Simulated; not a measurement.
# As2I2Sr4RhF6K, PBE: a self-consistent calculation at fixed positions

Program: an electronic-structure code (development build), plane waves with its own PAW datasets. The cell is a stack of two films. It was generated, and needn't be a real material.

## Input

Lengths are in Å, energies in eV and positions fractional. Keys for the starting density, mixing and convergence are left out.

```yaml
crystal:
  lattice:
    - [7.746749, 0.039337, -0.038321]
    - [0.024045, 4.855317, 0.010232]
    - [-0.054852, 0.023965, 11.260875]
  atoms:
    - { symbol: As, position: [0.799779, 0.648091, 0.076089] }
    - { symbol: As, position: [0.647407, 0.133346, 0.410504] }
    - { symbol: I, position: [0.299297, 0.148263, 0.074233] }
    - { symbol: I, position: [0.141445, 0.638015, 0.408042] }
    - { symbol: Sr, position: [0.924538, 0.133641, 0.229109] }
    - { symbol: Sr, position: [0.764357, 0.639822, 0.561657] }
    - { symbol: Sr, position: [0.524248, 0.646319, 0.252184] }
    - { symbol: Sr, position: [0.370793, 0.144925, 0.585591] }
    - { symbol: Rh, position: [0.07032, 0.554045, 0.881224], spin: 1.0 }
    - { symbol: F, position: [0.116228, 0.722102, 0.740531] }
    - { symbol: F, position: [0.883294, 0.374886, 0.830852] }
    - { symbol: F, position: [0.234814, 0.283469, 0.848536] }
    - { symbol: F, position: [0.541809, 0.516229, 0.733248] }
    - { symbol: F, position: [0.270025, 0.738533, 0.937791] }
    - { symbol: F, position: [0.922084, 0.821096, 0.910957] }
    - { symbol: K, position: [0.578301, 0.059793, 0.879275] }
kpoints:
  mp_grid: { grid: [3, 4, 2], shift: [0.0, 0.5, 0.5] }
magnetization:
  spin_polarized: true
scf:
  occupations: { method: fermi_dirac }
hamiltonian:
  pseudopotentials: { kind: paw }
  xc: pbe
basis:
  ecutwfc: 420
```

## Result

- Free energy: -51712.6208 eV per cell, -3232.0388 eV per atom (its zero depends on the PAW datasets)
- Energy extrapolated to zero smearing: -51712.5301 eV per cell
- Valence electrons: 172
- k-points at the start of the run: 12
- Spin: collinear
- Total spin moment of the cell: about 1.6 μB

Electrons near each atom are the smooth valence density's integral over a sphere (radii in Å: As 1.40, I 1.40, Sr 1.40, Rh 1.40, F 0.96, K 1.40). The spheres may overlap, only waves up to 11 Å⁻¹ are summed, and the values aren't ionic charges. The spin moments are the program's own, from other spheres that don't overlap.

| Atom | Electrons | Spin moment, μB |
|---|---|---|
| As 1 | 13.90 | 0.22 |
| As 2 | 14.16 | 0.01 |
| I 3 | 15.10 | 0.03 |
| I 4 | 15.13 | 0.00 |
| Sr 5 | 8.04 | 0.03 |
| Sr 6 | 7.98 | 0.00 |
| Sr 7 | 8.03 | 0.04 |
| Sr 8 | 7.94 | 0.00 |
| Rh 9 | 17.78 | 0.27 |
| F 10 | 6.74 | 0.01 |
| F 11 | 6.78 | 0.04 |
| F 12 | 6.75 | 0.03 |
| F 13 | 6.63 | 0.00 |
| F 14 | 6.72 | 0.05 |
| F 15 | 6.80 | 0.12 |
| K 16 | 7.82 | 0.00 |

Long-wave Fourier components of the smooth valence density, as its integral over the cell times exp(-iG·r), in electrons:

| h k l | d, Å | Re | Im |
|---|---|---|---|
| 0 0 1 | 11.260 | 23.0 | 7.68 |
| 1 0 0 | 7.746 | 11.2 | -6.14 |
| 1 0 -1 | 6.412 | 5.38 | -18.6 |
| 1 0 1 | 6.353 | 27.2 | -1.56 |
| 0 0 2 | 5.630 | 12.3 | 31.3 |
| 0 1 0 | 4.855 | -17.3 | 10.6 |
| 1 0 -2 | 4.576 | -7.54 | -21.8 |
| 1 0 2 | 4.533 | 7.56 | 15.8 |
| 0 1 1 | 4.465 | -6.68 | -11.7 |
| 0 1 -1 | 4.451 | -0.32 | 19.2 |
| 1 1 0 | 4.133 | -25.6 | 23.1 |
| 1 -1 0 | 4.095 | -18.1 | -21.8 |
| 1 1 -1 | 3.882 | -14.5 | -4.68 |
| 1 1 1 | 3.878 | -29.5 | -20.3 |

This state isn't known to be the ground state.
